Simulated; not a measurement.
# TbGaNi3, PBE: a self-consistent calculation at fixed positions

Program: an electronic-structure code (development build), plane waves with its own PAW datasets. The cell is a known structure type with other elements put in, then strained and with its atoms displaced. It was generated, and needn't be a real material.

## Input

Lengths are in Å, energies in eV and positions fractional. Keys for the starting density, mixing and convergence are left out.

```yaml
crystal:
  lattice:
    - [4.150427, 0.033687, -0.029562]
    - [0.033687, 3.867742, 0.050191]
    - [-0.029562, 0.050191, 4.094065]
  atoms:
    - { symbol: Tb, position: [0.991514, 0.99906, 0.991813] }
    - { symbol: Ga, position: [0.506677, 0.509989, 0.50475] }
    - { symbol: Ni, position: [0.004968, 0.502443, 0.499155] }
    - { symbol: Ni, position: [0.510868, 0.987282, 0.50957] }
    - { symbol: Ni, position: [0.483452, 0.513321, 0.003387] }
kpoints:
  mp_grid: { grid: [4, 5, 5], shift: [0.5, 0.0, 0.0] }
magnetization:
  spin_polarized: true
scf:
  occupations: { method: fermi_dirac }
hamiltonian:
  pseudopotentials: { kind: paw }
  xc: pbe
basis:
  ecutwfc: 420
```

## Result

- Free energy: -31242.8674 eV per cell, -6248.5735 eV per atom (its zero depends on the PAW datasets)
- Energy extrapolated to zero smearing: -31242.7295 eV per cell
- Valence electrons: 86
- k-points at the start of the run: 50
- Spin: collinear
- Total spin moment of the cell: about 6.1 μB

Electrons near each atom are the smooth valence density's integral over a sphere (radii in Å: Tb 1.40, Ga 1.40, Ni 1.38). The spheres may overlap, only waves up to 11 Å⁻¹ are summed, and the values aren't ionic charges. The spin moments are the program's own, from other spheres that don't overlap.

| Atom | Electrons | Spin moment, μB |
|---|---|---|
| Tb 1 | 16.85 | 5.90 |
| Ga 2 | 14.78 | 0.00 |
| Ni 3 | 18.19 | 0.04 |
| Ni 4 | 18.59 | 0.03 |
| Ni 5 | 18.26 | 0.04 |

Long-wave Fourier components of the smooth valence density, as its integral over the cell times exp(-iG·r), in electrons:

| h k l | d, Å | Re | Im |
|---|---|---|---|
| 1 0 0 | 4.150 | -11.7 | 0.17 |
| 0 0 1 | 4.093 | -11.8 | 1.56 |
| 0 1 0 | 3.866 | -11.7 | 3.45 |
| 1 0 -1 | 2.936 | 6.93 | -1.40 |
| 1 0 1 | 2.893 | 6.55 | -1.96 |
| 1 1 0 | 2.853 | 6.52 | 0.46 |
| 0 1 1 | 2.847 | 6.58 | 0.81 |
| 1 -1 0 | 2.805 | 6.35 | 5.34 |
| 0 1 -1 | 2.776 | 6.51 | -2.08 |
| 1 1 1 | 2.350 | 36.9 | 1.00 |
| 1 -1 -1 | 2.345 | 36.5 | 0.72 |
| 1 1 -1 | 2.331 | 36.6 | 1.39 |
| 1 -1 1 | 2.284 | 35.6 | 0.34 |
| 2 0 0 | 2.075 | 47.0 | 0.34 |

This state isn't known to be the ground state. An open f shell has many self-consistent states, and a run often ends in a higher one.
